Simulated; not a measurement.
# Ge2Zn2S8Li4, r2SCAN: a self-consistent calculation at fixed positions

Program: an electronic-structure code (development build), plane waves with its own PAW datasets. The cell is disordered. It was generated, and needn't be a real material.

## Input

Lengths are in Å, energies in eV and positions fractional. Keys for the starting density, mixing and convergence are left out.

```yaml
crystal:
  lattice:
    - [6.519516, 0.935587, -0.98293]
    - [-2.213242, 6.744691, -0.538282]
    - [0.698292, -0.636379, 7.832164]
  atoms:
    - { symbol: Ge, position: [0.046231, 0.713252, 0.633418] }
    - { symbol: Ge, position: [0.508265, 0.528868, 0.067373] }
    - { symbol: Zn, position: [0.871889, 0.479501, 0.875463] }
    - { symbol: Zn, position: [0.51187, 0.962712, 0.271311] }
    - { symbol: S, position: [0.911013, 0.929443, 0.398442] }
    - { symbol: S, position: [0.757512, 0.496168, 0.360463] }
    - { symbol: S, position: [0.59299, 0.777132, 0.554538] }
    - { symbol: S, position: [0.380295, 0.415423, 0.471791] }
    - { symbol: S, position: [0.254128, 0.777798, 0.96491] }
    - { symbol: S, position: [0.989578, 0.311696, 0.54684] }
    - { symbol: S, position: [0.671638, 0.18336, 0.031415] }
    - { symbol: S, position: [0.811001, 0.848352, 0.041288] }
    - { symbol: Li, position: [0.083269, 0.201568, 0.200683] }
    - { symbol: Li, position: [0.162199, 0.64142, 0.275586] }
    - { symbol: Li, position: [0.035043, 0.10659, 0.816993] }
    - { symbol: Li, position: [0.540068, 0.167328, 0.673311] }
kpoints:
  mp_grid: { grid: [3, 3, 3], shift: [0.0, 0.5, 0.0] }
magnetization:
  spin_polarized: false
scf:
  occupations: { method: cold, width: 0.0112 }
  lower_state_search: "off"
hamiltonian:
  pseudopotentials: { kind: paw }
  xc: r2scan
basis:
  ecutwfc: 500
```

## Result

- Free energy: -23321.1118 eV per cell, -1457.5695 eV per atom (its zero depends on the PAW datasets)
- Energy extrapolated to zero smearing: -23321.1118 eV per cell
- Valence electrons: 112
- k-points at the start of the run: 14
- Spin: not polarised

Electrons near each atom are the smooth valence density's integral over a sphere (radii in Å: Ge 1.40, Zn 1.40, S 1.32, Li 1.40). The spheres may overlap, only waves up to 11 Å⁻¹ are summed, and the values aren't ionic charges.

| Atom | Electrons |
|---|---|
| Ge 1 | 12.46 |
| Ge 2 | 12.44 |
| Zn 3 | 10.86 |
| Zn 4 | 10.78 |
| S 5 | 5.05 |
| S 6 | 5.03 |
| S 7 | 5.00 |
| S 8 | 5.00 |
| S 9 | 5.08 |
| S 10 | 5.05 |
| S 11 | 5.06 |
| S 12 | 5.04 |
| Li 13 | 2.34 |
| Li 14 | 2.37 |
| Li 15 | 2.30 |
| Li 16 | 2.31 |

Long-wave Fourier components of the smooth valence density, as the integral over the cell of the density times exp(-iG·r), in electrons:

| h k l | d, Å | Re | Im |
|---|---|---|---|
| 0 0 1 | 7.720 | 2.42 | -5.34 |
| 0 1 0 | 6.894 | -13.3 | 16.1 |
| 1 0 0 | 6.538 | 0.59 | 14.0 |
| 0 1 -1 | 5.721 | -4.96 | 7.56 |
| 1 0 -1 | 5.264 | -12.7 | -17.1 |
| 1 -1 0 | 5.226 | -8.46 | -5.66 |
| 1 0 1 | 4.754 | -9.53 | 30.0 |
| 0 1 1 | 4.710 | -9.65 | -13.3 |
| 1 -1 1 | 4.463 | 13.5 | -9.18 |
| 1 1 0 | 4.375 | 0.82 | 1.90 |
| 1 -1 -1 | 4.204 | -11.2 | 6.83 |
| 1 1 -1 | 4.164 | 14.8 | -9.84 |
| 0 0 2 | 3.860 | 10.3 | -5.12 |
| 0 1 -2 | 3.686 | -23.0 | 0.61 |

This state isn't known to be the ground state.
